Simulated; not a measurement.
# Th2Mg4, r2SCAN: a self-consistent calculation at fixed positions

Program: an electronic-structure code (development build), plane waves with its own PAW datasets. The cell matches entry 2310956 of the Crystallography Open Database, at 0.983 times its volume per atom.

## Input

Lengths are in Å, energies in eV and positions fractional. Keys for the starting density, mixing and convergence are left out.

```yaml
crystal:
  lattice:
    - [0.0, 4.25995, 4.25995]
    - [4.25995, 0.0, 4.25995]
    - [4.25995, 4.25995, 0.0]
  atoms:
    - { symbol: Th, position: [0.0, 0.0, 0.0] }
    - { symbol: Th, position: [0.25, 0.25, 0.25] }
    - { symbol: Mg, position: [0.625, 0.625, 0.625] }
    - { symbol: Mg, position: [0.125, 0.625, 0.625] }
    - { symbol: Mg, position: [0.625, 0.625, 0.125] }
    - { symbol: Mg, position: [0.625, 0.125, 0.625] }
kpoints:
  mp_grid: { grid: [4, 4, 4], shift: [0.0, 0.0, 0.0] }
magnetization:
  spin_polarized: false
scf:
  occupations: { method: fermi_dirac }
  lower_state_search: "off"
hamiltonian:
  pseudopotentials: { kind: paw }
  xc: r2scan
basis:
  ecutwfc: 500
```

## Result

- Free energy: -34194.8679 eV per cell, -5699.1447 eV per atom (its zero depends on the PAW datasets)
- Energy extrapolated to zero smearing: -34194.7997 eV per cell
- Valence electrons: 64
- k-points at the start of the run: 8
- Spin: not polarised

Electrons near each atom are the smooth valence density's integral over a sphere (radii in Å: Th 1.40, Mg 1.40). The spheres may overlap, only waves up to 11 Å⁻¹ are summed, and the values aren't ionic charges.

| Atom | Electrons |
|---|---|
| Th 1 | 8.46 |
| Th 2 | 8.46 |
| Mg 3 | 8.98 |
| Mg 4 | 8.98 |
| Mg 5 | 8.98 |
| Mg 6 | 8.98 |

Long-wave Fourier components of the smooth valence density, as its integral over the cell times exp(-iG·r), in electrons:

| h k l | d, Å | Re | Im |
|---|---|---|---|
| 0 0 1 | 4.919 | -4.55 | 4.55 |
| 0 1 0 | 4.919 | -4.55 | 4.55 |
| 1 0 0 | 4.919 | -4.55 | 4.55 |
| 1 1 1 | 4.919 | -4.55 | -4.55 |
| 1 2 1 | 3.012 | 7.36 | 0.00 |
| 2 1 1 | 3.012 | 7.36 | 0.00 |
| 0 1 -1 | 3.012 | 7.36 | 0.00 |
| 1 0 -1 | 3.012 | 7.36 | 0.00 |
| 1 1 2 | 3.012 | 7.36 | 0.00 |
| 1 -1 0 | 3.012 | 7.36 | 0.00 |
| 0 1 2 | 2.569 | 11.9 | 11.9 |
| 0 2 1 | 2.569 | 11.9 | 11.9 |
| 1 0 2 | 2.569 | 11.9 | 11.9 |
| 1 1 -1 | 2.569 | 11.9 | -11.9 |

This state isn't known to be the ground state.
